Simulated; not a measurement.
# KMgF3, a composed functional: a self-consistent calculation at fixed positions

Program: an electronic-structure code (development build), plane waves with its own PAW datasets. The cell matches entry 9006363 of the Crystallography Open Database, at 1.012 times its volume per atom.

## Input

Lengths are in Å, energies in eV and positions fractional. Keys for the starting density, mixing and convergence are left out.

```yaml
crystal:
  lattice:
    - [4.00234, 0.0, 0.0]
    - [0.0, 4.00234, 0.0]
    - [0.0, 0.0, 4.00234]
  atoms:
    - { symbol: K, position: [0.5, 0.5, 0.5] }
    - { symbol: Mg, position: [0.0, 0.0, 0.0] }
    - { symbol: F, position: [0.5, 0.0, 0.0] }
    - { symbol: F, position: [0.0, 0.5, 0.0] }
    - { symbol: F, position: [0.0, 0.0, 0.5] }
kpoints:
  mp_grid: { grid: [3, 3, 3], shift: [0, 0, 0] }
magnetization:
  spin_polarized: false
scf:
  occupations: { method: fermi_dirac, width: 0.0196 }
hamiltonian:
  pseudopotentials: { kind: paw }
  xc:
    exchange: pbe
    correlation: pbe
    exx: { coeff: 0.33, omega: 0.284 }
basis:
  ecutwfc: 420
```

## Result

The hybrid ran on the mesh above. Its free energy and density were then corrected to a 5×5×5 mesh, by adding the change that a PBE run showed between the two meshes.

- Free energy: -5895.7550 eV per cell, -1179.1510 eV per atom (its zero depends on the PAW datasets)
- Valence electrons: 40
- k-points at the start of the run: 4
- Spin: not polarised

Electrons near each atom are the smooth valence density's integral over a sphere (radii in Å: K 1.40, Mg 1.40, F 0.96). The spheres may overlap, only waves up to 11 Å⁻¹ are summed, and the values aren't ionic charges.

| Atom | Electrons |
|---|---|
| K 1 | 7.83 |
| Mg 2 | 9.81 |
| F 3 | 6.80 |
| F 4 | 6.80 |
| F 5 | 6.80 |

Long-wave Fourier components of the smooth valence density, as its integral over the cell times exp(-iG·r), in electrons:

| h k l | d, Å | Re | Im |
|---|---|---|---|
| 0 0 1 | 4.002 | 7.84 | 0.00 |
| 0 1 0 | 4.002 | 7.84 | 0.00 |
| 1 0 0 | 4.002 | 7.84 | 0.00 |
| 0 1 1 | 2.830 | 6.29 | 0.00 |
| 0 1 -1 | 2.830 | 6.29 | 0.00 |
| 1 0 1 | 2.830 | 6.29 | 0.00 |
| 1 0 -1 | 2.830 | 6.29 | 0.00 |
| 1 1 0 | 2.830 | 6.29 | 0.00 |
| 1 -1 0 | 2.830 | 6.29 | 0.00 |
| 1 1 1 | 2.311 | -11.4 | 0.00 |
| 1 1 -1 | 2.311 | -11.4 | 0.00 |
| 1 -1 1 | 2.311 | -11.4 | 0.00 |
| 1 -1 -1 | 2.311 | -11.4 | 0.00 |
| 0 0 2 | 2.001 | 20.9 | 0.00 |

This state isn't known to be the ground state.
